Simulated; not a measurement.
# TiBe17O18, PBE: a self-consistent calculation at fixed positions

Program: an electronic-structure code (development build), plane waves with its own PAW datasets. The cell is a crystal's, with a point defect. It was generated, and needn't be a real material.

## Input

Lengths are in Å, energies in eV and positions fractional. Keys for the starting density, mixing and convergence are left out.

```yaml
crystal:
  lattice:
    - [8.06976642, 0.0, 0.0]
    - [-4.03488321, 6.98862272, 0.0]
    - [0.0, 0.0, 4.34422426]
  atoms:
    - { symbol: Ti, position: [0.111111111, 0.888888889, 0.0], spin: 1.0 }
    - { symbol: Be, position: [0.111111111, 0.222222222, 0.0] }
    - { symbol: Be, position: [0.111111111, 0.555555556, 0.0] }
    - { symbol: Be, position: [0.444444444, 0.888888889, 0.0] }
    - { symbol: Be, position: [0.444444444, 0.222222222, 0.0] }
    - { symbol: Be, position: [0.444444444, 0.555555556, 0.0] }
    - { symbol: Be, position: [0.777777778, 0.888888889, 0.0] }
    - { symbol: Be, position: [0.777777778, 0.222222222, 0.0] }
    - { symbol: Be, position: [0.777777778, 0.555555556, 0.0] }
    - { symbol: Be, position: [0.222222222, 0.777777778, 0.5] }
    - { symbol: Be, position: [0.222222222, 0.111111111, 0.5] }
    - { symbol: Be, position: [0.222222222, 0.444444444, 0.5] }
    - { symbol: Be, position: [0.555555556, 0.777777778, 0.5] }
    - { symbol: Be, position: [0.555555556, 0.111111111, 0.5] }
    - { symbol: Be, position: [0.555555556, 0.444444444, 0.5] }
    - { symbol: Be, position: [0.888888889, 0.777777778, 0.5] }
    - { symbol: Be, position: [0.888888889, 0.111111111, 0.5] }
    - { symbol: Be, position: [0.888888889, 0.444444444, 0.5] }
    - { symbol: O, position: [0.111111111, 0.888888889, 0.379459349] }
    - { symbol: O, position: [0.111111111, 0.222222222, 0.379] }
    - { symbol: O, position: [0.111111111, 0.555555556, 0.379] }
    - { symbol: O, position: [0.444444444, 0.888888889, 0.379] }
    - { symbol: O, position: [0.444444444, 0.222222222, 0.379] }
    - { symbol: O, position: [0.444444444, 0.555555556, 0.379] }
    - { symbol: O, position: [0.777777778, 0.888888889, 0.379] }
    - { symbol: O, position: [0.777777778, 0.222222222, 0.379] }
    - { symbol: O, position: [0.777777778, 0.555555556, 0.379] }
    - { symbol: O, position: [0.222357455, 0.777642545, 0.878852732] }
    - { symbol: O, position: [0.222357455, 0.111381576, 0.878852732] }
    - { symbol: O, position: [0.222222222, 0.444444444, 0.879] }
    - { symbol: O, position: [0.555555556, 0.777777778, 0.879] }
    - { symbol: O, position: [0.555555556, 0.111111111, 0.879] }
    - { symbol: O, position: [0.555555556, 0.444444444, 0.879] }
    - { symbol: O, position: [0.888618424, 0.777642545, 0.878852732] }
    - { symbol: O, position: [0.888888889, 0.111111111, 0.879] }
    - { symbol: O, position: [0.888888889, 0.444444444, 0.879] }
kpoints:
  mp_grid: { grid: [3, 3, 4], shift: [0.0, 0.0, 0.0] }
magnetization:
  spin_polarized: true
scf:
  occupations: { method: fermi_dirac }
hamiltonian:
  pseudopotentials: { kind: paw }
  xc: pbe
basis:
  ecutwfc: 420
total_charge: 1
```

## Result

- Free energy: -14346.1563 eV per cell, -398.5043 eV per atom (its zero depends on the PAW datasets)
- Energy extrapolated to zero smearing: -14346.0892 eV per cell
- Valence electrons: 153
- k-points at the start of the run: 10
- Spin: collinear
- Total spin moment of the cell: about 1.0 μB

Electrons near each atom are the smooth valence density's integral over a sphere (radii in Å: Ti 1.40, Be 1.31, O 0.95). The spheres may overlap, only waves up to 11 Å⁻¹ are summed, and the values aren't ionic charges. The spin moments are the program's own, from other spheres that don't overlap.

| Atom | Electrons | Spin moment, μB |
|---|---|---|
| Ti 1 | 15.29 | 0.48 |
| Be 2 | 4.52 | 0.00 |
| Be 3 | 4.52 | 0.00 |
| Be 4 | 4.52 | 0.00 |
| Be 5 | 4.52 | 0.00 |
| Be 6 | 4.51 | 0.00 |
| Be 7 | 4.52 | 0.00 |
| Be 8 | 4.49 | 0.00 |
| Be 9 | 4.52 | 0.00 |
| Be 10 | 4.54 | 0.01 |
| Be 11 | 4.54 | 0.01 |
| Be 12 | 4.50 | 0.00 |
| Be 13 | 4.50 | 0.00 |
| Be 14 | 4.51 | 0.00 |
| Be 15 | 4.50 | 0.00 |
| Be 16 | 4.54 | 0.01 |
| Be 17 | 4.51 | 0.00 |
| Be 18 | 4.51 | 0.00 |
| O 19 | 6.09 | 0.01 |
| O 20 | 5.94 | 0.00 |
| O 21 | 5.94 | 0.00 |
| O 22 | 5.94 | 0.00 |
| O 23 | 5.94 | 0.00 |
| O 24 | 5.94 | 0.00 |
| O 25 | 5.94 | 0.00 |
| O 26 | 5.94 | 0.00 |
| O 27 | 5.94 | 0.00 |
| O 28 | 6.10 | 0.01 |
| O 29 | 6.10 | 0.01 |
| O 30 | 5.94 | 0.00 |
| O 31 | 5.94 | 0.00 |
| O 32 | 5.94 | 0.00 |
| O 33 | 5.94 | 0.00 |
| O 34 | 6.10 | 0.01 |
| O 35 | 5.94 | 0.00 |
| O 36 | 5.94 | 0.00 |

Long-wave Fourier components of the smooth valence density, as its integral over the cell times exp(-iG·r), in electrons:

| h k l | d, Å | Re | Im |
|---|---|---|---|
| 1 0 0 | 6.989 | 6.88 | -5.79 |
| 1 -1 0 | 6.989 | 1.57 | -8.85 |
| 0 1 0 | 6.989 | 6.88 | 5.79 |
| 0 0 1 | 4.344 | 8.09 | -0.03 |
| 1 1 0 | 4.035 | 7.91 | 0.00 |
| 1 -2 0 | 4.035 | -3.96 | -6.85 |
| 2 -1 0 | 4.035 | -3.96 | -6.85 |
| 0 1 1 | 3.689 | 5.85 | 4.91 |
| 0 1 -1 | 3.689 | 5.85 | 4.91 |
| 1 0 1 | 3.689 | 5.85 | -4.91 |
| 1 0 -1 | 3.689 | 5.85 | -4.91 |
| 1 -1 1 | 3.689 | 1.33 | -7.52 |
| 1 -1 -1 | 3.689 | 1.33 | -7.52 |
| 2 0 0 | 3.494 | 1.35 | -7.31 |

This state isn't known to be the ground state.
